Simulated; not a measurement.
# Rh3Hf, r2SCAN: a self-consistent calculation at fixed positions

Program: an electronic-structure code (development build), plane waves with its own PAW datasets. The cell is a known structure type with other elements put in, then strained and with its atoms displaced. It was generated, and needn't be a real material.

## Input

Lengths are in Å, energies in eV and positions fractional. Keys for the starting density, mixing and convergence are left out.

```yaml
crystal:
  lattice:
    - [3.810806, -0.028189, 0.00324]
    - [-0.028189, 3.909756, -0.030467]
    - [0.00324, -0.030467, 3.730492]
  atoms:
    - { symbol: Rh, position: [0.944015, 0.522727, 0.519536] }
    - { symbol: Rh, position: [0.536807, 0.985184, 0.507384] }
    - { symbol: Rh, position: [0.488457, 0.487182, 0.010387] }
    - { symbol: Hf, position: [0.001853, 0.95537, 0.992811] }
kpoints:
  mp_grid: { grid: [5, 5, 5], shift: [0.5, 0.5, 0.0] }
magnetization:
  spin_polarized: false
scf:
  occupations: { method: cold, width: 0.0129 }
  lower_state_search: "off"
hamiltonian:
  pseudopotentials: { kind: paw }
  xc: r2scan
basis:
  ecutwfc: 500
```

## Result

- Free energy: -34980.6355 eV per cell, -8745.1589 eV per atom (its zero depends on the PAW datasets)
- Energy extrapolated to zero smearing: -34980.6355 eV per cell
- Valence electrons: 77
- k-points at the start of the run: 63
- Spin: not polarised

Electrons near each atom are the smooth valence density's integral over a sphere (radii in Å: Rh 1.40, Hf 1.40). The spheres may overlap, only waves up to 11 Å⁻¹ are summed, and the values aren't ionic charges.

| Atom | Electrons |
|---|---|
| Rh 1 | 16.84 |
| Rh 2 | 16.79 |
| Rh 3 | 16.70 |
| Hf 4 | 24.53 |

Long-wave Fourier components of the smooth valence density, as its integral over the cell times exp(-iG·r), in electrons:

| h k l | d, Å | Re | Im |
|---|---|---|---|
| 0 1 0 | 3.909 | 6.64 | 7.61 |
| 1 0 0 | 3.811 | 6.86 | 6.11 |
| 0 0 1 | 3.730 | 7.30 | 2.20 |
| 1 -1 0 | 2.749 | 7.49 | -6.35 |
| 0 1 -1 | 2.720 | 6.17 | 0.81 |
| 1 1 0 | 2.709 | 6.03 | 5.19 |
| 0 1 1 | 2.677 | 5.21 | 2.02 |
| 1 0 1 | 2.668 | 6.24 | -4.34 |
| 1 0 -1 | 2.663 | 7.33 | -8.41 |
| 1 -1 1 | 2.226 | 35.4 | -3.89 |
| 1 1 -1 | 2.202 | 35.5 | 6.43 |
| 1 -1 -1 | 2.200 | 33.9 | -1.68 |
| 1 1 1 | 2.182 | 35.1 | 4.02 |
| 0 2 0 | 1.954 | 28.8 | 6.66 |

This state isn't known to be the ground state.
